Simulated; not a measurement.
# Cs2Mg6V2, PBEsol with spin-orbit coupling: a self-consistent calculation at fixed positions

Program: an electronic-structure code (development build), plane waves with its own PAW datasets. The cell is a known structure type with other elements put in, at an estimated volume. It was generated, and needn't be a real material.

## Input

Lengths are in Å, energies in eV and positions fractional. Keys for the starting density, mixing and convergence are left out.

```yaml
crystal:
  lattice:
    - [3.419274, 5.922357, 0.0]
    - [-3.419274, 5.922357, 0.0]
    - [0.0, 0.0, 5.702158]
  atoms:
    - { symbol: Cs, position: [0.3333, 0.3334, 0.25] }
    - { symbol: Cs, position: [0.6666, 0.6667, 0.75] }
    - { symbol: Mg, position: [0.169, 0.662, 0.75] }
    - { symbol: Mg, position: [0.338, 0.831, 0.25] }
    - { symbol: Mg, position: [0.169, 0.169, 0.75] }
    - { symbol: Mg, position: [0.831, 0.338, 0.25] }
    - { symbol: Mg, position: [0.662, 0.169, 0.75] }
    - { symbol: Mg, position: [0.831, 0.831, 0.25] }
    - { symbol: V, position: [0.0, 0.0, 0.0] }
    - { symbol: V, position: [0.0, 0.0, 0.5] }
kpoints:
  mp_grid: { grid: [3, 3, 3], shift: [0.0, 0.0, 0.0] }
magnetization:
  noncollinear: true
  spin_orbit: true
scf:
  occupations: { method: fermi_dirac }
hamiltonian:
  pseudopotentials: { kind: paw_fr }
  xc: pbesol
basis:
  ecutwfc: 420
```

## Result

- Free energy: -28413.5037 eV per cell, -2841.3504 eV per atom (its zero depends on the PAW datasets)
- Energy extrapolated to zero smearing: -28413.2981 eV per cell
- Valence electrons: 104
- k-points at the start of the run: 8
- Spin: spinor wavefunctions, with every site's spin moment under 0.01 μB

Electrons near each atom are the smooth valence density's integral over a sphere (radii in Å: Cs 1.40, Mg 1.40, V 1.40). The spheres may overlap, only waves up to 11 Å⁻¹ are summed, and the values aren't ionic charges.

| Atom | Electrons |
|---|---|
| Cs 1 | 6.76 |
| Cs 2 | 6.76 |
| Mg 3 | 9.15 |
| Mg 4 | 9.15 |
| Mg 5 | 9.15 |
| Mg 6 | 9.15 |
| Mg 7 | 9.15 |
| Mg 8 | 9.15 |
| V 9 | 12.40 |
| V 10 | 12.40 |

Long-wave Fourier components of the smooth valence density, as its integral over the cell times exp(-iG·r), in electrons:

| h k l | d, Å | Re | Im |
|---|---|---|---|
| 1 1 0 | 5.922 | 24.6 | 0.00 |
| 0 1 0 | 5.922 | 24.6 | 0.00 |
| 1 0 0 | 5.922 | 24.6 | 0.00 |
| 1 1 1 | 4.108 | -5.99 | 0.00 |
| 1 1 -1 | 4.108 | 5.99 | 0.00 |
| 0 1 1 | 4.108 | 5.99 | 0.00 |
| 0 1 -1 | 4.108 | -5.99 | 0.00 |
| 1 0 1 | 4.108 | 5.99 | 0.00 |
| 1 0 -1 | 4.108 | -5.99 | 0.00 |
| 1 2 0 | 3.419 | 10.9 | 0.00 |
| 2 1 0 | 3.419 | 10.9 | 0.00 |
| 1 -1 0 | 3.419 | 10.9 | 0.00 |
| 2 2 0 | 2.961 | -7.69 | 0.00 |
| 0 2 0 | 2.961 | -7.69 | 0.00 |

A later search on this cell and these settings reached a state 38 meV per atom lower, so the state above isn't the ground state.
